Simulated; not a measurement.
# Pt2Be4, PBE: a self-consistent calculation at fixed positions

Program: an electronic-structure code (development build), plane waves with its own PAW datasets. The cell is a known structure type with other elements put in, at an estimated volume. It was generated, and needn't be a real material.

## Input

Lengths are in Å, energies in eV and positions fractional. Keys for the starting density, mixing and convergence are left out.

```yaml
crystal:
  lattice:
    - [0.0, 2.986898, 2.986898]
    - [2.986898, 0.0, 2.986898]
    - [2.986898, 2.986898, 0.0]
  atoms:
    - { symbol: Pt, position: [0.0, 0.0, 0.0] }
    - { symbol: Pt, position: [0.25, 0.25, 0.25] }
    - { symbol: Be, position: [0.625, 0.625, 0.625] }
    - { symbol: Be, position: [0.125, 0.625, 0.625] }
    - { symbol: Be, position: [0.625, 0.625, 0.125] }
    - { symbol: Be, position: [0.625, 0.125, 0.625] }
kpoints:
  mp_grid: { grid: [5, 5, 5], shift: [0.0, 0.0, 0.0] }
magnetization:
  spin_polarized: false
scf:
  occupations: { method: fermi_dirac }
  lower_state_search: "off"
hamiltonian:
  pseudopotentials: { kind: paw }
  xc: pbe
basis:
  ecutwfc: 420
```

## Result

- Free energy: -25419.0023 eV per cell, -4236.5004 eV per atom (its zero depends on the PAW datasets)
- Energy extrapolated to zero smearing: -25418.9739 eV per cell
- Valence electrons: 44
- k-points at the start of the run: 10
- Spin: not polarised

Electrons near each atom are the smooth valence density's integral over a sphere (radii in Å: Pt 1.40, Be 1.31). The spheres may overlap, only waves up to 11 Å⁻¹ are summed, and the values aren't ionic charges.

| Atom | Electrons |
|---|---|
| Pt 1 | 17.57 |
| Pt 2 | 17.57 |
| Be 3 | 2.81 |
| Be 4 | 2.81 |
| Be 5 | 2.81 |
| Be 6 | 2.81 |

Long-wave Fourier components of the smooth valence density, as its integral over the cell times exp(-iG·r), in electrons:

| h k l | d, Å | Re | Im |
|---|---|---|---|
| 0 0 1 | 3.449 | 10.9 | -10.9 |
| 0 1 0 | 3.449 | 10.9 | -10.9 |
| 1 0 0 | 3.449 | 10.9 | -10.9 |
| 1 1 1 | 3.449 | 10.9 | 10.9 |
| 0 1 -1 | 2.112 | 14.0 | 0.00 |
| 1 0 -1 | 2.112 | 14.0 | 0.00 |
| 1 1 2 | 2.112 | 14.0 | 0.00 |
| 1 2 1 | 2.112 | 14.0 | 0.00 |
| 1 -1 0 | 2.112 | 14.0 | 0.00 |
| 2 1 1 | 2.112 | 14.0 | 0.00 |
| 1 1 -1 | 1.801 | 5.16 | -5.16 |
| 1 2 0 | 1.801 | 5.16 | 5.16 |
| 1 2 2 | 1.801 | 5.16 | -5.16 |
| 2 1 0 | 1.801 | 5.16 | 5.16 |

This state isn't known to be the ground state.
